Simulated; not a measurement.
# LuK2B2O6, a composed functional: a self-consistent calculation at fixed positions

Program: an electronic-structure code (development build), plane waves with its own PAW datasets. The cell is a known structure type with other elements put in, then strained and with its atoms displaced. It was generated, and needn't be a real material.

## Input

Lengths are in Å, energies in eV and positions fractional. Keys for the starting density, mixing and convergence are left out.

```yaml
crystal:
  lattice:
    - [2.519654, 4.673122, -0.012114]
    - [-2.694115, 4.773847, 0.005856]
    - [0.038291, -3.152983, 5.988136]
  atoms:
    - { symbol: Lu, position: [0.998827, 0.000837, 0.001148] }
    - { symbol: K, position: [0.213436, 0.208556, 0.628424] }
    - { symbol: K, position: [0.794342, 0.789813, 0.371303] }
    - { symbol: B, position: [0.406569, 0.404424, 0.211766] }
    - { symbol: B, position: [0.600151, 0.590804, 0.791086] }
    - { symbol: O, position: [0.249877, 0.249096, 0.209413] }
    - { symbol: O, position: [0.699881, 0.259582, 0.212005] }
    - { symbol: O, position: [0.260995, 0.705413, 0.214017] }
    - { symbol: O, position: [0.294797, 0.744428, 0.782491] }
    - { symbol: O, position: [0.747995, 0.747385, 0.788152] }
    - { symbol: O, position: [0.741921, 0.294523, 0.787423] }
kpoints:
  mp_grid: { grid: [4, 4, 3], shift: [0.5, 0.5, 0.0] }
magnetization:
  spin_polarized: false
scf:
  occupations: { method: fermi_dirac }
  lower_state_search: "off"
hamiltonian:
  pseudopotentials: { kind: paw }
  xc:
    exchange: { pbe: { weight: 1.0, kappa: 1.237, mu: 0.2796 } }
    correlation: pbe
basis:
  ecutwfc: 420
```

## Result

- Free energy: -21711.0570 eV per cell, -1973.7325 eV per atom (its zero depends on the PAW datasets)
- Energy extrapolated to zero smearing: -21710.9756 eV per cell
- Valence electrons: 85
- k-points at the start of the run: 24
- Spin: not polarised

Electrons near each atom are the smooth valence density's integral over a sphere (radii in Å: Lu 1.40, K 1.40, B 1.15, O 0.95). The spheres may overlap, only waves up to 11 Å⁻¹ are summed, and the values aren't ionic charges.

| Atom | Electrons |
|---|---|
| Lu 1 | 23.42 |
| K 2 | 7.87 |
| K 3 | 7.87 |
| B 4 | 5.20 |
| B 5 | 5.16 |
| O 6 | 5.81 |
| O 7 | 5.94 |
| O 8 | 5.86 |
| O 9 | 5.89 |
| O 10 | 5.82 |
| O 11 | 5.89 |

Long-wave Fourier components of the smooth valence density, as its integral over the cell times exp(-iG·r), in electrons:

| h k l | d, Å | Re | Im |
|---|---|---|---|
| 0 0 1 | 5.986 | 20.8 | -0.13 |
| 1 1 -1 | 4.567 | 18.0 | 0.09 |
| 0 1 0 | 4.495 | 17.3 | -0.13 |
| 1 0 0 | 4.350 | 16.8 | 0.07 |
| 1 1 0 | 4.176 | 20.1 | 0.01 |
| 0 1 -1 | 4.111 | 19.8 | -0.30 |
| 1 0 -1 | 4.027 | 19.7 | 0.50 |
| 1 1 -2 | 3.256 | 11.4 | 0.46 |
| 0 1 1 | 3.234 | 11.4 | -0.47 |
| 1 0 1 | 3.165 | 11.2 | 0.21 |
| 0 0 2 | 2.993 | -9.73 | -0.55 |
| 1 1 1 | 2.856 | 34.0 | -0.30 |
| 0 1 -2 | 2.832 | 34.7 | 0.04 |
| 1 0 -2 | 2.814 | 35.1 | 0.08 |

This state isn't known to be the ground state.
